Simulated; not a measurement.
# Mn6V3Ga3, LDA: a self-consistent calculation at fixed positions

Program: an electronic-structure code (development build), plane waves with its own PAW datasets. The cell is a slab in vacuum. It was generated, and needn't be a real material.

## Input

Lengths are in Å, energies in eV and positions fractional. Keys for the starting density, mixing and convergence are left out.

```yaml
crystal:
  lattice:
    - [4.265868, 0.0, 0.0]
    - [2.156421, 3.706433, 0.0]
    - [0.0, 0.0, 26.62502809]
  atoms:
    - { symbol: Mn, position: [0.370608, 0.412949, 0.35239281] }
    - { symbol: Mn, position: [0.761882, 0.705385, 0.48452503] }
    - { symbol: Mn, position: [0.102018, 0.014839, 0.61363378] }
    - { symbol: Mn, position: [0.011878, 0.051012, 0.4223599] }
    - { symbol: Mn, position: [0.376076, 0.3892, 0.55588507] }
    - { symbol: Mn, position: [0.798701, 0.674148, 0.68075151] }
    - { symbol: V, position: [0.70001, 0.739608, 0.38536871] }
    - { symbol: V, position: [0.072704, 0.054755, 0.51683293] }
    - { symbol: V, position: [0.40961, 0.40451, 0.64961118] }
    - { symbol: Ga, position: [0.059096, 0.044907, 0.31924849] }
    - { symbol: Ga, position: [0.374115, 0.399309, 0.45540089] }
    - { symbol: Ga, position: [0.752058, 0.693644, 0.58797898] }
kpoints:
  mp_grid: { grid: [5, 5, 1], shift: [0.5, 0.0, 0.0] }
magnetization:
  spin_polarized: false
scf:
  occupations: { method: fermi_dirac, width: 0.0156 }
  lower_state_search: "off"
hamiltonian:
  pseudopotentials: { kind: paw }
  xc: lda
efield:
  axis: 3
  dipole_correction: true
basis:
  ecutwfc: 420
```

## Result

- Free energy: -42741.3442 eV per cell, -3561.7787 eV per atom (its zero depends on the PAW datasets)
- Energy extrapolated to zero smearing: -42741.3337 eV per cell
- Valence electrons: 168
- k-points at the start of the run: 13
- Spin: not polarised

Electrons near each atom are the smooth valence density's integral over a sphere (radii in Å: Mn 1.40, V 1.40, Ga 1.40). The spheres may overlap, only waves up to 11 Å⁻¹ are summed, and the values aren't ionic charges.

| Atom | Electrons |
|---|---|
| Mn 1 | 14.44 |
| Mn 2 | 14.65 |
| Mn 3 | 14.64 |
| Mn 4 | 14.62 |
| Mn 5 | 14.65 |
| Mn 6 | 14.31 |
| V 7 | 12.12 |
| V 8 | 12.25 |
| V 9 | 12.21 |
| Ga 10 | 11.92 |
| Ga 11 | 12.36 |
| Ga 12 | 12.41 |

Long-wave Fourier components of the smooth valence density, as the integral over the cell of the density times exp(-iG·r), in electrons:

| h k l | d, Å | Re | Im |
|---|---|---|---|
| 0 0 1 | 26.625 | -128 | 2.81 |
| 0 0 2 | 13.312 | 40.8 | -3.23 |
| 0 0 3 | 8.875 | 24.1 | 1.26 |
| 0 0 4 | 6.656 | -31.5 | 1.18 |
| 0 0 5 | 5.325 | 2.91 | -2.82 |
| 0 0 6 | 4.438 | 17.1 | 4.28 |
| 0 0 7 | 3.804 | -9.64 | -6.61 |
| 1 1 0 | 3.708 | 1.63 | 5.25 |
| 0 1 0 | 3.706 | -6.29 | 4.90 |
| 1 0 0 | 3.687 | 9.11 | -2.88 |
| 1 1 1 | 3.672 | -1.13 | -17.7 |
| 1 1 -1 | 3.672 | -1.27 | 8.63 |
| 0 1 1 | 3.671 | -5.42 | -13.2 |
| 0 1 -1 | 3.671 | 13.8 | 7.71 |

This state isn't known to be the ground state. Spin polarisation was switched off, and a magnetic state may lie much lower.
